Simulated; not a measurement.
# Ba3V2O8, r2SCAN: a self-consistent calculation at fixed positions

Program: an electronic-structure code (development build), plane waves with its own PAW datasets. The cell matches entry 9017482 of the Crystallography Open Database, at 1.018 times its volume per atom.

## Input

Lengths are in Å, energies in eV and positions fractional. Keys for the starting density, mixing and convergence are left out.

```yaml
crystal:
  lattice:
    - [2.90799836, 1.67893382, 7.13903513]
    - [-2.90799836, 1.67893382, 7.13903513]
    - [0.0, -3.35786764, 7.13903513]
  atoms:
    - { symbol: Ba, position: [0.0, 0.0, 0.0] }
    - { symbol: Ba, position: [0.7948, 0.7948, 0.7948] }
    - { symbol: Ba, position: [0.2052, 0.2052, 0.2052] }
    - { symbol: V, position: [0.5927, 0.5927, 0.5927] }
    - { symbol: V, position: [0.4073, 0.4073, 0.4073] }
    - { symbol: O, position: [0.6682, 0.6682, 0.6682] }
    - { symbol: O, position: [0.3318, 0.3318, 0.3318] }
    - { symbol: O, position: [0.723, 0.2536, 0.723] }
    - { symbol: O, position: [0.723, 0.723, 0.2536] }
    - { symbol: O, position: [0.2536, 0.723, 0.723] }
    - { symbol: O, position: [0.277, 0.7464, 0.277] }
    - { symbol: O, position: [0.7464, 0.277, 0.277] }
    - { symbol: O, position: [0.277, 0.277, 0.7464] }
kpoints:
  mp_grid: { grid: [4, 4, 4], shift: [0.0, 0.0, 0.0] }
magnetization:
  spin_polarized: false
scf:
  occupations: { method: cold, width: 0.1963 }
  lower_state_search: "off"
hamiltonian:
  pseudopotentials: { kind: paw }
  xc: r2scan
basis:
  ecutwfc: 500
```

## Result

- Free energy: -28295.6733 eV per cell, -2176.5903 eV per atom (its zero depends on the PAW datasets)
- Energy extrapolated to zero smearing: -28295.6733 eV per cell
- Valence electrons: 104
- k-points at the start of the run: 13
- Spin: not polarised

Electrons near each atom are the smooth valence density's integral over a sphere (radii in Å: Ba 1.40, V 1.40, O 0.95). The spheres may overlap, only waves up to 11 Å⁻¹ are summed, and the values aren't ionic charges.

| Atom | Electrons |
|---|---|
| Ba 1 | 7.32 |
| Ba 2 | 7.33 |
| Ba 3 | 7.33 |
| V 4 | 15.70 |
| V 5 | 15.70 |
| O 6 | 5.80 |
| O 7 | 5.80 |
| O 8 | 5.78 |
| O 9 | 5.78 |
| O 10 | 5.78 |
| O 11 | 5.78 |
| O 12 | 5.78 |
| O 13 | 5.78 |

Long-wave Fourier components of the smooth valence density, as its integral over the cell times exp(-iG·r), in electrons:

| h k l | d, Å | Re | Im |
|---|---|---|---|
| 1 1 1 | 7.139 | 0.93 | 0.00 |
| 1 0 0 | 4.903 | -17.1 | 0.00 |
| 0 1 0 | 4.903 | -17.1 | 0.00 |
| 0 0 1 | 4.903 | -17.1 | 0.00 |
| 1 0 1 | 4.558 | 9.69 | 0.00 |
| 1 1 0 | 4.558 | 9.69 | 0.00 |
| 0 1 1 | 4.558 | 9.69 | 0.00 |
| 2 1 1 | 3.669 | -16.9 | 0.00 |
| 1 2 1 | 3.669 | -16.9 | 0.00 |
| 1 1 2 | 3.669 | -16.9 | 0.00 |
| 2 2 2 | 3.570 | -25.7 | 0.00 |
| 2 2 1 | 3.263 | 20.6 | 0.00 |
| 2 1 2 | 3.263 | 20.6 | 0.00 |
| 1 2 2 | 3.263 | 20.6 | 0.00 |

This state isn't known to be the ground state.
